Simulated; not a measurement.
# VGe2, a composed functional: a self-consistent calculation at fixed positions

Program: an electronic-structure code (development build), plane waves with its own PAW datasets. The cell is a known structure type with other elements put in, at an estimated volume. It was generated, and needn't be a real material.

## Input

Lengths are in Å, energies in eV and positions fractional. Keys for the starting density, mixing and convergence are left out.

```yaml
crystal:
  lattice:
    - [1.65594, 2.86817, 0.0]
    - [-1.65594, 2.86817, 0.0]
    - [0.0, 0.0, 5.333248]
  atoms:
    - { symbol: V, position: [0.0, 0.0, 0.0], spin: 2.0 }
    - { symbol: Ge, position: [0.3333, 0.3334, 0.25], spin: 0.0 }
    - { symbol: Ge, position: [0.6667, 0.6666, 0.75], spin: 0.0 }
kpoints:
  mp_grid: { grid: [6, 6, 4], shift: [0, 0, 0] }
magnetization:
  spin_polarized: true
scf:
  occupations: { method: fermi_dirac, width: 0.0208 }
hamiltonian:
  pseudopotentials: { kind: paw }
  xc:
    exchange: pbe
    correlation: pbe
    exx: { coeff: 0.499, omega: 0.15 }
basis:
  ecutwfc: 420
```

## Result

- Free energy: -11501.1066 eV per cell, -3833.7022 eV per atom (its zero depends on the PAW datasets)
- Energy extrapolated to zero smearing: -11501.1063 eV per cell
- Valence electrons: 41
- k-points at the start of the run: 47
- Spin: collinear
- Total spin moment of the cell: about 0.9 μB

Electrons near each atom are the smooth valence density's integral over a sphere (radii in Å: V 1.40, Ge 1.40). The spheres may overlap, only waves up to 11 Å⁻¹ are summed, and the values aren't ionic charges. The spin moments are the program's own, from other spheres that don't overlap.

| Atom | Electrons | Spin moment, μB |
|---|---|---|
| V 1 | 12.81 | 0.75 |
| Ge 2 | 13.07 | -0.01 |
| Ge 3 | 13.07 | -0.01 |

Long-wave Fourier components of the smooth valence density, as its integral over the cell times exp(-iG·r), in electrons:

| h k l | d, Å | Re | Im |
|---|---|---|---|
| 0 0 1 | 5.333 | 11.1 | 0.00 |
| 0 1 0 | 2.868 | -1.25 | 0.00 |
| 1 1 0 | 2.868 | -1.24 | 0.00 |
| 1 0 0 | 2.868 | -1.24 | 0.00 |
| 0 0 2 | 2.667 | -10.5 | 0.00 |
| 0 1 1 | 2.526 | -7.83 | 0.00 |
| 0 1 -1 | 2.526 | 22.1 | 0.00 |
| 1 1 1 | 2.526 | 22.1 | 0.00 |
| 1 1 -1 | 2.526 | -7.83 | 0.00 |
| 1 0 1 | 2.526 | -7.83 | 0.00 |
| 1 0 -1 | 2.526 | 22.1 | 0.00 |
| 0 1 2 | 1.953 | 12.6 | 0.00 |
| 0 1 -2 | 1.953 | 12.7 | 0.00 |
| 1 0 2 | 1.953 | 12.6 | 0.00 |

This state isn't known to be the ground state.
